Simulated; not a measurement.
# RbTbH2, PBE: a self-consistent calculation at fixed positions

Program: an electronic-structure code (development build), plane waves with its own PAW datasets. The cell is a known structure type with other elements put in, then strained and with its atoms displaced. It was generated, and needn't be a real material.

## Input

Lengths are in Å, energies in eV and positions fractional. Keys for the starting density, mixing and convergence are left out.

```yaml
crystal:
  lattice:
    - [3.672889, 0.017576, 0.041028]
    - [-1.821223, 3.281019, 0.027127]
    - [-1.757512, 1.186845, 6.68891]
  atoms:
    - { symbol: Rb, position: [0.986891, 0.006291, 0.988196] }
    - { symbol: Tb, position: [0.499873, 0.499053, 0.500587] }
    - { symbol: H, position: [0.247968, 0.755833, 0.706047] }
    - { symbol: H, position: [0.778383, 0.220133, 0.2973] }
kpoints:
  mp_grid: { grid: [6, 6, 3], shift: [0.0, 0.0, 0.5] }
magnetization:
  spin_polarized: false
scf:
  occupations: { method: fermi_dirac }
  lower_state_search: "off"
hamiltonian:
  pseudopotentials: { kind: paw }
  xc: pbe
basis:
  ecutwfc: 420
```

## Result

- Free energy: -13238.3614 eV per cell, -3309.5903 eV per atom (its zero depends on the PAW datasets)
- Energy extrapolated to zero smearing: -13237.9357 eV per cell
- Valence electrons: 30
- k-points at the start of the run: 56
- Spin: not polarised

Electrons near each atom are the smooth valence density's integral over a sphere (radii in Å: Rb 1.40, Tb 1.40, H 0.66). The spheres may overlap, only waves up to 11 Å⁻¹ are summed, and the values aren't ionic charges.

| Atom | Electrons |
|---|---|
| Rb 1 | 7.50 |
| Tb 2 | 16.85 |
| H 3 | 0.62 |
| H 4 | 0.61 |

Long-wave Fourier components of the smooth valence density, as its integral over the cell times exp(-iG·r), in electrons:

| h k l | d, Å | Re | Im |
|---|---|---|---|
| 0 0 1 | 6.690 | -10.0 | 0.61 |
| 0 0 2 | 3.345 | 15.9 | 0.62 |
| 0 1 0 | 3.230 | -7.52 | -0.24 |
| 1 0 0 | 3.195 | -7.51 | 0.35 |
| 0 1 1 | 3.152 | 14.9 | 0.08 |
| 1 -1 -1 | 3.152 | -7.48 | 0.20 |
| 1 -1 0 | 3.048 | 14.5 | 0.70 |
| 1 0 -1 | 3.035 | 14.5 | 0.20 |
| 1 0 1 | 2.751 | 15.9 | 0.41 |
| 0 1 -1 | 2.715 | 15.7 | -0.18 |
| 1 -1 -2 | 2.688 | 15.6 | -0.25 |
| 0 1 2 | 2.581 | -6.54 | 0.40 |
| 1 -1 1 | 2.506 | -6.46 | 0.59 |
| 1 0 -2 | 2.471 | -6.36 | -0.31 |

This state isn't known to be the ground state.
